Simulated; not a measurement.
# IrGa, r2SCAN: a self-consistent calculation at fixed positions

Program: an electronic-structure code (development build), plane waves with its own PAW datasets. The cell matches entry 1523837 of the Crystallography Open Database, at 1.016 times its volume per atom.

## Input

Lengths are in Å, energies in eV and positions fractional. Keys for the starting density, mixing and convergence are left out.

```yaml
crystal:
  lattice:
    - [3.019733, 0.0, 0.0]
    - [0.0, 3.019733, 0.0]
    - [0.0, 0.0, 3.019733]
  atoms:
    - { symbol: Ir, position: [0.5, 0.5, 0.5] }
    - { symbol: Ga, position: [0.0, 0.0, 0.0] }
kpoints:
  mp_grid: { grid: [6, 6, 6], shift: [0.0, 0.0, 0.0] }
magnetization:
  spin_polarized: false
scf:
  occupations: { method: gaussian, width: 0.01 }
  lower_state_search: "off"
hamiltonian:
  pseudopotentials: { kind: paw }
  xc: r2scan
basis:
  ecutwfc: 500
```

## Result

- Free energy: -15739.8427 eV per cell, -7869.9214 eV per atom (its zero depends on the PAW datasets)
- Energy extrapolated to zero smearing: -15739.8426 eV per cell
- Valence electrons: 30
- k-points at the start of the run: 20
- Spin: not polarised

Electrons near each atom are the smooth valence density's integral over a sphere (radii in Å: Ir 1.40, Ga 1.40). The spheres may overlap, only waves up to 11 Å⁻¹ are summed, and the values aren't ionic charges.

| Atom | Electrons |
|---|---|
| Ir 1 | 16.25 |
| Ga 2 | 12.51 |

Long-wave Fourier components of the smooth valence density, as its integral over the cell times exp(-iG·r), in electrons:

| h k l | d, Å | Re | Im |
|---|---|---|---|
| 0 0 1 | 3.020 | -0.95 | 0.00 |
| 0 1 0 | 3.020 | -0.95 | 0.00 |
| 1 0 0 | 3.020 | -0.95 | 0.00 |
| 0 1 1 | 2.135 | 13.7 | 0.00 |
| 0 1 -1 | 2.135 | 13.7 | 0.00 |
| 1 0 1 | 2.135 | 13.7 | 0.00 |
| 1 0 -1 | 2.135 | 13.7 | 0.00 |
| 1 1 0 | 2.135 | 13.7 | 0.00 |
| 1 -1 0 | 2.135 | 13.7 | 0.00 |
| 1 1 1 | 1.743 | 1.90 | 0.00 |
| 1 1 -1 | 1.743 | 1.90 | 0.00 |
| 1 -1 1 | 1.743 | 1.90 | 0.00 |
| 1 -1 -1 | 1.743 | 1.90 | 0.00 |
| 0 0 2 | 1.510 | 8.34 | 0.00 |

This state isn't known to be the ground state.
